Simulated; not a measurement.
# K2H2F4, PBE: a self-consistent calculation at fixed positions

Program: an electronic-structure code (development build), plane waves with its own PAW datasets. The cell is strained, with displaced atoms. It was generated, and needn't be a real material.

## Input

Lengths are in Å, energies in eV and positions fractional. Keys for the starting density, mixing and convergence are left out.

```yaml
crystal:
  lattice:
    - [-2.807931, 2.830655, 3.362989]
    - [2.853897, -2.810434, 3.384424]
    - [2.80031, 2.802813, -3.346152]
  atoms:
    - { symbol: K, position: [0.250467, 0.252018, 0.002231] }
    - { symbol: K, position: [0.747006, 0.750178, 7.0e-06] }
    - { symbol: H, position: [0.49903, 0.998589, 0.499554] }
    - { symbol: H, position: [2.9e-05, 0.501408, 0.498229] }
    - { symbol: F, position: [0.643473, 0.143968, 0.788256] }
    - { symbol: F, position: [0.136171, 0.356006, 0.497755] }
    - { symbol: F, position: [0.360911, 0.862559, 0.224882] }
    - { symbol: F, position: [0.858982, 0.639241, 0.493095] }
kpoints:
  mp_grid: { grid: [4, 4, 5], shift: [0.5, 0.5, 0.0] }
magnetization:
  spin_polarized: false
scf:
  occupations: { method: fermi_dirac }
  lower_state_search: "off"
hamiltonian:
  pseudopotentials: { kind: paw }
  xc: pbe
basis:
  ecutwfc: 420
```

## Result

- Free energy: -6347.8302 eV per cell, -793.4788 eV per atom (its zero depends on the PAW datasets)
- Energy extrapolated to zero smearing: -6347.8302 eV per cell
- Valence electrons: 48
- k-points at the start of the run: 40
- Spin: not polarised

Electrons near each atom are the smooth valence density's integral over a sphere (radii in Å: K 1.40, H 0.66, F 0.96). The spheres may overlap, only waves up to 11 Å⁻¹ are summed, and the values aren't ionic charges.

| Atom | Electrons |
|---|---|
| K 1 | 7.84 |
| K 2 | 7.84 |
| H 3 | 0.98 |
| H 4 | 0.98 |
| F 5 | 6.77 |
| F 6 | 6.78 |
| F 7 | 6.79 |
| F 8 | 6.78 |

Long-wave Fourier components of the smooth valence density, as its integral over the cell times exp(-iG·r), in electrons:

| h k l | d, Å | Re | Im |
|---|---|---|---|
| 0 1 0 | 4.363 | -0.02 | -0.29 |
| 1 0 0 | 4.337 | 0.02 | 0.24 |
| 0 1 -1 | 4.311 | -0.17 | -0.30 |
| 1 0 -1 | 4.305 | -0.31 | 0.36 |
| 1 -1 0 | 3.996 | 1.24 | 0.10 |
| 0 0 1 | 3.985 | 1.35 | -0.54 |
| 1 1 -1 | 3.373 | 13.3 | 0.00 |
| 1 -1 -1 | 2.827 | 6.51 | 0.16 |
| 1 -1 1 | 2.817 | 6.09 | 0.09 |
| 1 1 0 | 2.592 | -17.6 | -0.38 |
| 0 2 -1 | 2.585 | -17.3 | 0.06 |
| 2 0 -1 | 2.571 | -17.9 | -0.33 |
| 1 1 -2 | 2.557 | -17.4 | 0.24 |
| 1 -2 0 | 2.376 | -14.4 | -0.03 |

This state isn't known to be the ground state.
